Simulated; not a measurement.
# Au2Cr4Se8, r2SCAN: a self-consistent calculation at fixed positions

Program: an electronic-structure code (development build), plane waves with its own PAW datasets. The cell is a known structure type with other elements put in, then strained and with its atoms displaced. It was generated, and needn't be a real material.

## Input

Lengths are in Å, energies in eV and positions fractional. Keys for the starting density, mixing and convergence are left out.

```yaml
crystal:
  lattice:
    - [-0.008702, 5.404441, 5.37445]
    - [5.388871, -0.014527, 5.380274]
    - [5.390499, 5.411893, -0.016155]
  atoms:
    - { symbol: Au, position: [0.989435, 0.991224, 0.012165] }
    - { symbol: Au, position: [0.259405, 0.242999, 0.252406] }
    - { symbol: Cr, position: [0.641851, 0.605569, 0.626338] }
    - { symbol: Cr, position: [0.116289, 0.624464, 0.611991] }
    - { symbol: Cr, position: [0.637994, 0.613993, 0.123443] }
    - { symbol: Cr, position: [0.637668, 0.134456, 0.599936] }
    - { symbol: Se, position: [0.365541, 0.384359, 0.384732] }
    - { symbol: Se, position: [0.385898, 0.878134, 0.870116] }
    - { symbol: Se, position: [0.391572, 0.381127, 0.840088] }
    - { symbol: Se, position: [0.860798, 0.40906, 0.847129] }
    - { symbol: Se, position: [0.864348, 0.371779, 0.364786] }
    - { symbol: Se, position: [0.872085, 0.867832, 0.866207] }
    - { symbol: Se, position: [0.376623, 0.821707, 0.409771] }
    - { symbol: Se, position: [0.865119, 0.862519, 0.426522] }
kpoints:
  mp_grid: { grid: [3, 3, 3], shift: [0.0, 0.0, 0.0] }
magnetization:
  spin_polarized: false
scf:
  occupations: { method: fermi_dirac, width: 0.0896 }
  lower_state_search: "off"
hamiltonian:
  pseudopotentials: { kind: paw }
  xc: r2scan
basis:
  ecutwfc: 500
```

## Result

- Free energy: -83681.7733 eV per cell, -5977.2695 eV per atom (its zero depends on the PAW datasets)
- Energy extrapolated to zero smearing: -83681.4403 eV per cell
- Valence electrons: 222
- k-points at the start of the run: 14
- Spin: not polarised

Electrons near each atom are the smooth valence density's integral over a sphere (radii in Å: Au 1.40, Cr 1.40, Se 1.40). The spheres may overlap, only waves up to 11 Å⁻¹ are summed, and the values aren't ionic charges.

| Atom | Electrons |
|---|---|
| Au 1 | 17.94 |
| Au 2 | 17.96 |
| Cr 3 | 13.13 |
| Cr 4 | 13.26 |
| Cr 5 | 13.02 |
| Cr 6 | 13.13 |
| Se 7 | 15.15 |
| Se 8 | 15.00 |
| Se 9 | 15.02 |
| Se 10 | 15.13 |
| Se 11 | 15.13 |
| Se 12 | 15.08 |
| Se 13 | 15.04 |
| Se 14 | 15.18 |

Long-wave Fourier components of the smooth valence density, as its integral over the cell times exp(-iG·r), in electrons:

| h k l | d, Å | Re | Im |
|---|---|---|---|
| 0 0 1 | 6.243 | -12.9 | 8.23 |
| 0 1 0 | 6.240 | -10.0 | 6.54 |
| 1 0 0 | 6.232 | -2.66 | 8.39 |
| 1 1 1 | 6.218 | -6.10 | -8.52 |
| 1 0 1 | 5.415 | -3.37 | 0.81 |
| 0 1 1 | 5.394 | -0.59 | -0.26 |
| 1 1 0 | 5.385 | 2.75 | 2.72 |
| 0 1 -1 | 3.826 | 31.9 | 0.10 |
| 1 -1 0 | 3.824 | 28.5 | -4.99 |
| 1 1 2 | 3.819 | 29.0 | 8.57 |
| 1 0 -1 | 3.815 | 28.4 | 2.12 |
| 2 1 1 | 3.811 | 28.0 | -4.01 |
| 1 2 1 | 3.807 | 28.9 | -0.64 |
| 1 -1 1 | 3.267 | 30.7 | -27.9 |

This state isn't known to be the ground state.
